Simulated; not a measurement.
# Sr4B2P4, a composed functional: a self-consistent calculation at fixed positions

Program: an electronic-structure code (development build), plane waves with its own PAW datasets. The cell is a known structure type with other elements put in, at an estimated volume. It was generated, and needn't be a real material.

## Input

Lengths are in Å, energies in eV and positions fractional. Keys for the starting density, mixing and convergence are left out.

```yaml
crystal:
  lattice:
    - [0.0, 0.0, 5.638908]
    - [6.42841, -3.39554, 2.819454]
    - [6.42841, 3.39554, -2.819454]
  atoms:
    - { symbol: Sr, position: [0.3364, 0.0147, 0.6875] }
    - { symbol: Sr, position: [0.6636, 0.9853, 0.3125] }
    - { symbol: Sr, position: [0.1636, 0.6875, 0.0147] }
    - { symbol: Sr, position: [0.8364, 0.3125, 0.9853] }
    - { symbol: B, position: [0.25, 0.5, 0.5] }
    - { symbol: B, position: [0.75, 0.5, 0.5] }
    - { symbol: P, position: [0.348, 0.7393, 0.4353] }
    - { symbol: P, position: [0.652, 0.2607, 0.5647] }
    - { symbol: P, position: [0.152, 0.4353, 0.7393] }
    - { symbol: P, position: [0.848, 0.5647, 0.2607] }
kpoints:
  mp_grid: { grid: [3, 2, 2], shift: [0, 0, 0] }
magnetization:
  spin_polarized: false
scf:
  occupations: { method: fermi_dirac }
hamiltonian:
  pseudopotentials: { kind: paw }
  xc:
    exchange: hjs_pbesol
    correlation: pbesol
    exx: { coeff: 0.197, omega: 0.289 }
basis:
  ecutwfc: 420
```

## Result

The hybrid ran on the mesh above. Its free energy and density were then corrected to a 4×3×3 mesh, by adding the change that a PBEsol run showed between the two meshes.

- Free energy: -17310.1097 eV per cell, -1731.0110 eV per atom (its zero depends on the PAW datasets)
- Valence electrons: 66
- k-points at the start of the run: 6
- Spin: not polarised

Electrons near each atom are the smooth valence density's integral over a sphere (radii in Å: Sr 1.40, B 1.15, P 1.39). The spheres may overlap, only waves up to 11 Å⁻¹ are summed, and the values aren't ionic charges.

| Atom | Electrons |
|---|---|
| Sr 1 | 8.01 |
| Sr 2 | 8.01 |
| Sr 3 | 8.01 |
| Sr 4 | 8.01 |
| B 5 | 2.85 |
| B 6 | 2.85 |
| P 7 | 4.62 |
| P 8 | 4.62 |
| P 9 | 4.62 |
| P 10 | 4.62 |

Long-wave Fourier components of the smooth valence density, as its integral over the cell times exp(-iG·r), in electrons:

| h k l | d, Å | Re | Im |
|---|---|---|---|
| 0 1 1 | 6.428 | 3.05 | 0.00 |
| 0 0 1 | 6.005 | -3.16 | 0.00 |
| 0 1 0 | 6.005 | -3.16 | 0.00 |
| 0 1 2 | 3.624 | -13.5 | 0.00 |
| 0 2 1 | 3.624 | -13.5 | 0.00 |
| 1 0 -2 | 3.596 | 10.7 | 0.00 |
| 1 1 1 | 3.596 | 10.7 | 0.00 |
| 1 2 0 | 3.596 | -10.7 | 0.00 |
| 1 -1 -1 | 3.596 | -10.7 | 0.00 |
| 0 1 -1 | 3.396 | -9.86 | 0.00 |
| 0 2 2 | 3.214 | -18.3 | 0.00 |
| 0 0 2 | 3.002 | 3.94 | 0.00 |
| 0 2 0 | 3.002 | 3.94 | 0.00 |
| 1 0 1 | 2.837 | 15.3 | 0.00 |

This state isn't known to be the ground state.
